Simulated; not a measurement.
# B4Os6Lu2, PBE: a self-consistent calculation at fixed positions

Program: an electronic-structure code (development build), plane waves with its own PAW datasets. The cell is a slab in vacuum. It was generated, and needn't be a real material.

## Input

Lengths are in Å, energies in eV and positions fractional. Keys for the starting density, mixing and convergence are left out.

```yaml
crystal:
  lattice:
    - [5.396134, 0.0, 0.0]
    - [-2.492366, -4.878191, 0.0]
    - [0.0, 0.0, 17.631396]
  atoms:
    - { symbol: B, position: [0.642805, 0.352043, 0.133624] }
    - { symbol: B, position: [0.629253, 0.348481, 0.30567] }
    - { symbol: B, position: [0.317648, 0.673181, 0.13032] }
    - { symbol: B, position: [0.273023, 0.674324, 0.303362] }
    - { symbol: Os, position: [0.980009, 0.510446, 0.040292] }
    - { symbol: Os, position: [0.967867, 0.517877, 0.215772] }
    - { symbol: Os, position: [0.49057, 0.506741, 0.039538] }
    - { symbol: Os, position: [0.4761, 0.516066, 0.216949] }
    - { symbol: Os, position: [0.497547, 0.00374, 0.045335] }
    - { symbol: Os, position: [0.46467, 0.007111, 0.216298] }
    - { symbol: Lu, position: [0.983693, 0.015518, 0.131556] }
    - { symbol: Lu, position: [0.964712, 0.025821, 0.304625] }
kpoints:
  mp_grid: { grid: [4, 4, 1], shift: [0.0, 0.0, 0.0] }
magnetization:
  spin_polarized: false
scf:
  occupations: { method: fermi_dirac }
  lower_state_search: "off"
hamiltonian:
  pseudopotentials: { kind: paw }
  xc: pbe
basis:
  ecutwfc: 420
```

## Result

- Free energy: -98388.4937 eV per cell, -8199.0411 eV per atom (its zero depends on the PAW datasets)
- Energy extrapolated to zero smearing: -98388.3007 eV per cell
- Valence electrons: 158
- k-points at the start of the run: 10
- Spin: not polarised

Electrons near each atom are the smooth valence density's integral over a sphere (radii in Å: B 1.15, Os 1.40, Lu 1.40). The spheres may overlap, only waves up to 11 Å⁻¹ are summed, and the values aren't ionic charges.

| Atom | Electrons |
|---|---|
| B 1 | 3.27 |
| B 2 | 2.60 |
| B 3 | 3.24 |
| B 4 | 2.66 |
| Os 5 | 14.71 |
| Os 6 | 15.19 |
| Os 7 | 14.79 |
| Os 8 | 15.26 |
| Os 9 | 14.74 |
| Os 10 | 15.08 |
| Lu 11 | 22.88 |
| Lu 12 | 22.72 |

Long-wave Fourier components of the smooth valence density, as its integral over the cell times exp(-iG·r), in electrons:

| h k l | d, Å | Re | Im |
|---|---|---|---|
| 0 0 1 | 17.631 | 65.9 | -109 |
| 0 0 2 | 8.816 | -27.1 | -51.3 |
| 0 0 3 | 5.877 | 6.22 | 1.58 |
| 0 1 0 | 4.878 | 11.9 | -1.90 |
| 1 0 0 | 4.805 | 12.1 | 4.38 |
| 0 1 1 | 4.702 | -10.2 | -14.7 |
| 0 1 -1 | 4.702 | -6.05 | 17.3 |
| 1 -1 0 | 4.637 | 11.6 | 5.00 |
| 1 0 1 | 4.636 | -4.67 | -15.4 |
| 1 0 -1 | 4.636 | -11.1 | 15.5 |
| 1 -1 1 | 4.484 | -2.22 | -16.6 |
| 1 -1 -1 | 4.484 | -11.9 | 12.6 |
| 0 0 4 | 4.408 | 22.8 | -24.3 |
| 0 1 2 | 4.268 | -13.8 | 4.66 |

This state isn't known to be the ground state.
